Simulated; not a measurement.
# S8Tl3Au2P2Bi, a composed functional: a self-consistent calculation at fixed positions

Program: an electronic-structure code (development build), plane waves with its own PAW datasets. The cell is a crystal's, with a point defect. It was generated, and needn't be a real material.

## Input

Lengths are in Å, energies in eV and positions fractional. Keys for the starting density, mixing and convergence are left out.

```yaml
crystal:
  lattice:
    - [6.482195, -0.124111, 0.147967]
    - [-0.128146, 6.840888, 0.007301]
    - [-0.407745, 0.021871, 8.953174]
  atoms:
    - { symbol: S, position: [0.859769, 0.486019, 0.235511] }
    - { symbol: S, position: [0.107889, 0.982433, 0.760642] }
    - { symbol: S, position: [0.139374, 0.493273, 0.777576] }
    - { symbol: S, position: [0.874168, 0.987751, 0.24252] }
    - { symbol: Tl, position: [0.434707, 0.251821, 0.1513] }
    - { symbol: Tl, position: [0.591169, 0.766665, 0.836049] }
    - { symbol: S, position: [0.315944, 0.248861, 0.523862] }
    - { symbol: S, position: [0.704557, 0.779151, 0.483242] }
    - { symbol: Au, position: [0.974911, 0.503975, 0.009873] }
    - { symbol: Au, position: [0.008611, 0.009876, 0.979958] }
    - { symbol: P, position: [0.278829, 0.242861, 0.728522] }
    - { symbol: P, position: [0.730468, 0.757871, 0.272792] }
    - { symbol: Tl, position: [0.805244, 0.247816, 0.550728] }
    - { symbol: Bi, position: [0.200639, 0.741526, 0.485277] }
    - { symbol: S, position: [0.567202, 0.239629, 0.829639] }
    - { symbol: S, position: [0.440938, 0.766922, 0.142075] }
kpoints:
  mp_grid: { grid: [3, 3, 2], shift: [0.5, 0.5, 0.0] }
magnetization:
  spin_polarized: false
scf:
  occupations: { method: fermi_dirac, width: 0.0335 }
  lower_state_search: "off"
hamiltonian:
  pseudopotentials: { kind: paw }
  xc: { exchange: r2scan, correlation: pbe }
basis:
  ecutwfc: 500
```

## Result

- Free energy: -81869.8635 eV per cell, -5116.8665 eV per atom (its zero depends on the PAW datasets)
- Energy extrapolated to zero smearing: -81869.8568 eV per cell
- Valence electrons: 150
- k-points at the start of the run: 10
- Spin: not polarised

Electrons near each atom are the smooth valence density's integral over a sphere (radii in Å: S 1.32, Tl 1.40, Au 1.40, P 1.39, Bi 1.40). The spheres may overlap, only waves up to 11 Å⁻¹ are summed, and the values aren't ionic charges.

| Atom | Electrons |
|---|---|
| S 1 | 5.66 |
| S 2 | 5.81 |
| S 3 | 5.58 |
| S 4 | 5.78 |
| Tl 5 | 11.13 |
| Tl 6 | 11.14 |
| S 7 | 5.68 |
| S 8 | 5.61 |
| Au 9 | 18.00 |
| Au 10 | 18.03 |
| P 11 | 5.93 |
| P 12 | 6.03 |
| Tl 13 | 11.16 |
| Bi 14 | 12.54 |
| S 15 | 5.45 |
| S 16 | 5.30 |

Long-wave Fourier components of the smooth valence density, as its integral over the cell times exp(-iG·r), in electrons:

| h k l | d, Å | Re | Im |
|---|---|---|---|
| 0 0 1 | 8.960 | 19.7 | 4.81 |
| 0 1 0 | 6.837 | 2.67 | 1.12 |
| 1 0 0 | 6.479 | 21.7 | 2.58 |
| 0 1 1 | 5.445 | 2.50 | 1.42 |
| 0 1 -1 | 5.426 | -3.12 | -6.49 |
| 1 0 -1 | 5.307 | 8.54 | 1.74 |
| 1 0 1 | 5.195 | 20.5 | 4.99 |
| 1 -1 0 | 4.794 | -0.63 | -2.07 |
| 1 1 0 | 4.617 | -0.97 | 0.22 |
| 0 0 2 | 4.480 | 23.4 | -2.48 |
| 1 -1 -1 | 4.261 | 20.7 | -4.71 |
| 1 -1 1 | 4.194 | 3.92 | -1.43 |
| 1 1 -1 | 4.127 | -19.7 | -7.93 |
| 1 1 1 | 4.081 | -7.08 | -1.51 |

This state isn't known to be the ground state.
